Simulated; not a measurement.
# Si3BiO6, r2SCAN: a self-consistent calculation at fixed positions

Program: an electronic-structure code (development build), plane waves with its own PAW datasets. The cell is a known structure type with other elements put in, at an estimated volume. It was generated, and needn't be a real material.

## Input

Lengths are in Å, energies in eV and positions fractional. Keys for the starting density, mixing and convergence are left out.

```yaml
crystal:
  lattice:
    - [3.827145, 2.685348, 0.0]
    - [3.827145, -2.685348, 0.0]
    - [1.884874, 0.0, -6.741767]
  atoms:
    - { symbol: Si, position: [0.709, 0.291, 0.5] }
    - { symbol: Si, position: [0.308, 0.196, 0.306] }
    - { symbol: Si, position: [0.804, 0.692, 0.694] }
    - { symbol: Bi, position: [0.0, 0.0, 0.0] }
    - { symbol: O, position: [0.395, 0.313, 0.451] }
    - { symbol: O, position: [0.687, 0.605, 0.549] }
    - { symbol: O, position: [0.498, 0.086, 0.124] }
    - { symbol: O, position: [0.914, 0.502, 0.876] }
    - { symbol: O, position: [0.793, 0.023, 0.684] }
    - { symbol: O, position: [0.977, 0.207, 0.316] }
kpoints:
  mp_grid: { grid: [4, 4, 3], shift: [0.5, 0.5, 0.0] }
magnetization:
  spin_polarized: false
scf:
  occupations: { method: cold, width: 0.0469 }
  lower_state_search: "off"
hamiltonian:
  pseudopotentials: { kind: paw }
  xc: r2scan
total_charge: 2
basis:
  ecutwfc: 500
```

## Result

- Free energy: -17756.2409 eV per cell, -1775.6241 eV per atom (its zero depends on the PAW datasets)
- Energy extrapolated to zero smearing: -17756.2404 eV per cell
- Valence electrons: 61
- k-points at the start of the run: 16
- Spin: not polarised

Electrons near each atom are the smooth valence density's integral over a sphere (radii in Å: Si 1.40, Bi 1.40, O 0.95). The spheres may overlap, only waves up to 11 Å⁻¹ are summed, and the values aren't ionic charges.

| Atom | Electrons |
|---|---|
| Si 1 | 8.15 |
| Si 2 | 8.28 |
| Si 3 | 8.28 |
| Bi 4 | 12.41 |
| O 5 | 6.16 |
| O 6 | 6.16 |
| O 7 | 5.89 |
| O 8 | 5.89 |
| O 9 | 6.08 |
| O 10 | 6.08 |

Long-wave Fourier components of the smooth valence density, as its integral over the cell times exp(-iG·r), in electrons:

| h k l | d, Å | Re | Im |
|---|---|---|---|
| 0 0 1 | 6.742 | 0.68 | 0.00 |
| 0 1 0 | 4.341 | 9.59 | -11.9 |
| 1 0 0 | 4.341 | 9.59 | 11.9 |
| 0 1 1 | 3.946 | 1.91 | -1.47 |
| 1 0 1 | 3.946 | 1.91 | 1.47 |
| 1 1 0 | 3.686 | 0.62 | 0.00 |
| 1 1 1 | 3.678 | 1.79 | 0.00 |
| 0 1 -1 | 3.412 | 21.4 | 7.74 |
| 1 0 -1 | 3.412 | 21.4 | -7.74 |
| 0 0 2 | 3.371 | 9.40 | 0.00 |
| 1 1 -1 | 2.920 | 4.24 | 0.00 |
| 1 1 2 | 2.908 | 10.6 | 0.00 |
| 0 1 2 | 2.894 | 4.51 | -7.93 |
| 1 0 2 | 2.894 | 4.51 | 7.93 |

This state isn't known to be the ground state.
